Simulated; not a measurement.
# Sn2K2Sb2, PBE: a self-consistent calculation at fixed positions

Program: an electronic-structure code (development build), plane waves with its own PAW datasets. The cell is a crystal's, with a point defect. It was generated, and needn't be a real material.

## Input

Lengths are in Å, energies in eV and positions fractional. Keys for the starting density, mixing and convergence are left out.

```yaml
crystal:
  lattice:
    - [2.191871, 3.846259, -0.047403]
    - [-2.212835, 3.858363, -0.045219]
    - [-0.0066, -0.161545, 13.550957]
  atoms:
    - { symbol: Sn, position: [0.352078, 0.340834, 0.708767] }
    - { symbol: K, position: [0.62651, 0.636767, 0.201112] }
    - { symbol: K, position: [0.059982, 0.951991, 0.018836] }
    - { symbol: Sn, position: [0.969759, 0.997952, 0.506653] }
    - { symbol: Sb, position: [0.34817, 0.298533, 0.3987] }
    - { symbol: Sb, position: [0.672936, 0.623501, 0.89451] }
kpoints:
  mp_grid: { grid: [5, 5, 2], shift: [0.0, 0.0, 0.5] }
magnetization:
  spin_polarized: false
scf:
  occupations: { method: gaussian, width: 0.0188 }
  lower_state_search: "off"
hamiltonian:
  pseudopotentials: { kind: paw }
  xc: pbe
basis:
  ecutwfc: 420
```

## Result

- Free energy: -28091.5470 eV per cell, -4681.9245 eV per atom (its zero depends on the PAW datasets)
- Energy extrapolated to zero smearing: -28091.5465 eV per cell
- Valence electrons: 76
- k-points at the start of the run: 25
- Spin: not polarised

Electrons near each atom are the smooth valence density's integral over a sphere (radii in Å: Sn 1.40, K 1.40, Sb 1.40). The spheres may overlap, only waves up to 11 Å⁻¹ are summed, and the values aren't ionic charges.

| Atom | Electrons |
|---|---|
| Sn 1 | 11.90 |
| K 2 | 7.84 |
| K 3 | 7.96 |
| Sn 4 | 12.15 |
| Sb 5 | 13.11 |
| Sb 6 | 13.03 |

Long-wave Fourier components of the smooth valence density, as its integral over the cell times exp(-iG·r), in electrons:

| h k l | d, Å | Re | Im |
|---|---|---|---|
| 0 0 1 | 13.548 | -6.06 | 4.78 |
| 0 0 2 | 6.774 | 10.0 | 12.5 |
| 0 0 3 | 4.516 | -2.90 | -4.70 |
| 1 1 0 | 3.851 | 2.20 | 2.86 |
| 0 1 0 | 3.833 | -4.40 | -4.36 |
| 1 0 0 | 3.815 | -5.87 | -3.14 |
| 1 1 -1 | 3.728 | 3.14 | -19.9 |
| 0 1 -1 | 3.699 | -8.91 | 22.8 |
| 1 0 -1 | 3.684 | -3.00 | 14.4 |
| 1 1 1 | 3.682 | -3.34 | -21.9 |
| 0 1 1 | 3.677 | -5.35 | 14.4 |
| 1 0 1 | 3.660 | -2.41 | 12.1 |
| 0 0 4 | 3.387 | 3.53 | 18.8 |
| 1 1 -2 | 3.383 | 12.2 | 7.22 |

This state isn't known to be the ground state.
